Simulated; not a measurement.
# Pt4Ge4Ho4, r2SCAN: a self-consistent calculation at fixed positions

Program: an electronic-structure code (development build), plane waves with its own PAW datasets. The cell is a known structure type with other elements put in, then strained and with its atoms displaced. It was generated, and needn't be a real material.

## Input

Lengths are in Å, energies in eV and positions fractional. Keys for the starting density, mixing and convergence are left out.

```yaml
crystal:
  lattice:
    - [7.05567, -0.059397, -0.185298]
    - [-0.03653, 4.274245, 0.115779]
    - [-0.192251, 0.19532, 7.633866]
  atoms:
    - { symbol: Pt, position: [0.219441, 0.219663, 0.093204] }
    - { symbol: Pt, position: [0.301977, 0.742097, 0.597465] }
    - { symbol: Pt, position: [0.71101, 0.232099, 0.415144] }
    - { symbol: Pt, position: [0.763453, 0.757301, 0.896534] }
    - { symbol: Ge, position: [0.320602, 0.234499, 0.424754] }
    - { symbol: Ge, position: [0.197798, 0.72614, 0.92612] }
    - { symbol: Ge, position: [0.84076, 0.276811, 0.072081] }
    - { symbol: Ge, position: [0.681026, 0.756051, 0.590138] }
    - { symbol: Ho, position: [0.991381, 0.253978, 0.663162] }
    - { symbol: Ho, position: [0.486925, 0.771013, 0.183738] }
    - { symbol: Ho, position: [0.482068, 0.271229, 0.792895] }
    - { symbol: Ho, position: [0.989785, 0.783439, 0.30313] }
kpoints:
  mp_grid: { grid: [3, 4, 3], shift: [0.0, 0.5, 0.5] }
magnetization:
  spin_polarized: false
scf:
  occupations: { method: fermi_dirac, width: 0.016 }
hamiltonian:
  pseudopotentials: { kind: paw }
  xc: r2scan
basis:
  ecutwfc: 500
```

## Result

- Free energy: -112681.7871 eV per cell, -9390.1489 eV per atom (its zero depends on the PAW datasets)
- Energy extrapolated to zero smearing: -112681.7365 eV per cell
- Valence electrons: 212
- k-points at the start of the run: 18
- Spin: not polarised

Electrons near each atom are the smooth valence density's integral over a sphere (radii in Å: Pt 1.40, Ge 1.40, Ho 1.40). The spheres may overlap, only waves up to 11 Å⁻¹ are summed, and the values aren't ionic charges.

| Atom | Electrons |
|---|---|
| Pt 1 | 17.26 |
| Pt 2 | 17.26 |
| Pt 3 | 17.20 |
| Pt 4 | 17.20 |
| Ge 5 | 13.24 |
| Ge 6 | 13.20 |
| Ge 7 | 13.12 |
| Ge 8 | 13.39 |
| Ho 9 | 19.00 |
| Ho 10 | 18.99 |
| Ho 11 | 19.05 |
| Ho 12 | 18.96 |

Long-wave Fourier components of the smooth valence density, as its integral over the cell times exp(-iG·r), in electrons:

| h k l | d, Å | Re | Im |
|---|---|---|---|
| 0 0 1 | 7.618 | -3.44 | 2.39 |
| 1 0 0 | 7.048 | -4.45 | -2.13 |
| 1 0 -1 | 5.310 | 4.22 | 1.77 |
| 1 0 1 | 5.048 | 0.04 | -9.48 |
| 0 1 0 | 4.269 | 5.11 | 0.02 |
| 0 1 1 | 3.810 | 4.02 | -3.74 |
| 0 0 2 | 3.809 | 0.32 | -8.93 |
| 1 -1 0 | 3.676 | 2.76 | 4.84 |
| 0 1 -1 | 3.644 | -10.2 | 15.2 |
| 1 1 0 | 3.628 | -0.49 | -5.04 |
| 2 0 0 | 3.524 | -12.0 | 11.9 |
| 1 0 -2 | 3.425 | 16.5 | 1.59 |
| 1 -1 -1 | 3.407 | 9.39 | -3.15 |
| 1 1 1 | 3.299 | -9.25 | -5.06 |

This state isn't known to be the ground state.
